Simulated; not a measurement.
# Fe2S2, r2SCAN +U: a self-consistent calculation at fixed positions

Program: an electronic-structure code (development build), plane waves with its own PAW datasets. The cell is a known structure type with other elements put in, at an estimated volume. It was generated, and needn't be a real material.

## Input

Lengths are in Å, energies in eV and positions fractional. Keys for the starting density, mixing and convergence are left out.

```yaml
crystal:
  lattice:
    - [2.6110115, 2.6110115, 0.0]
    - [-2.6110115, 2.6110115, 0.0]
    - [0.0, 0.0, 5.22202301]
  atoms:
    - { symbol: Fe, position: [0.0, 0.0, 0.0], spin: 4.0 }
    - { symbol: Fe, position: [0.5, 0.5, 0.5], spin: 4.0 }
    - { symbol: S, position: [0.0, 0.0, 0.5] }
    - { symbol: S, position: [0.5, 0.5, 0.0] }
kpoints:
  mp_grid: { grid: [5, 5, 4], shift: [0.0, 0.0, 0.5] }
magnetization:
  spin_polarized: true
scf:
  occupations: { method: gaussian, width: 0.0112 }
hamiltonian:
  pseudopotentials: { kind: paw }
  xc: r2scan
  hubbard:
    projectors: all-electron-ortho-atomic
    sites: [{ species: Fe, l: d, u_eff: 3.29 }]
basis:
  ecutwfc: 500
```

## Result

- Free energy: -10783.3017 eV per cell, -2695.8254 eV per atom (its zero depends on the PAW datasets)
- Energy extrapolated to zero smearing: -10783.3017 eV per cell
- Valence electrons: 44
- k-points at the start of the run: 50 (the crystal's symmetry wasn't imposed)
- Spin: collinear
- Total spin moment of the cell: about 8.0 μB

Electrons near each atom are the smooth valence density's integral over a sphere (radii in Å: Fe 1.40, S 1.32). The spheres may overlap, only waves up to 11 Å⁻¹ are summed, and the values aren't ionic charges. The spin moments are the program's own, from other spheres that don't overlap.

| Atom | Electrons | Spin moment, μB |
|---|---|---|
| Fe 1 | 14.91 | 3.69 |
| Fe 2 | 14.91 | 3.69 |
| S 3 | 5.44 | 0.14 |
| S 4 | 5.44 | 0.14 |

Long-wave Fourier components of the smooth valence density, as the integral over the cell of the density times exp(-iG·r), in electrons:

| h k l | d, Å | Re | Im |
|---|---|---|---|
| 0 1 1 | 3.015 | 17.2 | 0.00 |
| 0 1 -1 | 3.015 | 17.2 | 0.00 |
| 1 0 1 | 3.015 | 17.1 | 0.00 |
| 1 0 -1 | 3.015 | 17.3 | 0.00 |
| 0 0 2 | 2.611 | 24.7 | 0.00 |
| 1 1 0 | 2.611 | 24.7 | 0.00 |
| 1 -1 0 | 2.611 | 24.7 | 0.00 |
| 1 1 -1 | 2.335 | -0.22 | 0.00 |
| 1 -1 -1 | 2.335 | 0.22 | 0.00 |
| 0 1 2 | 2.132 | 0.15 | 0.00 |
| 0 1 -2 | 2.132 | -0.15 | 0.00 |
| 1 1 2 | 1.846 | 16.4 | 0.00 |
| 1 1 -2 | 1.846 | 16.8 | 0.00 |
| 1 -1 2 | 1.846 | 16.4 | 0.00 |

This state isn't known to be the ground state.
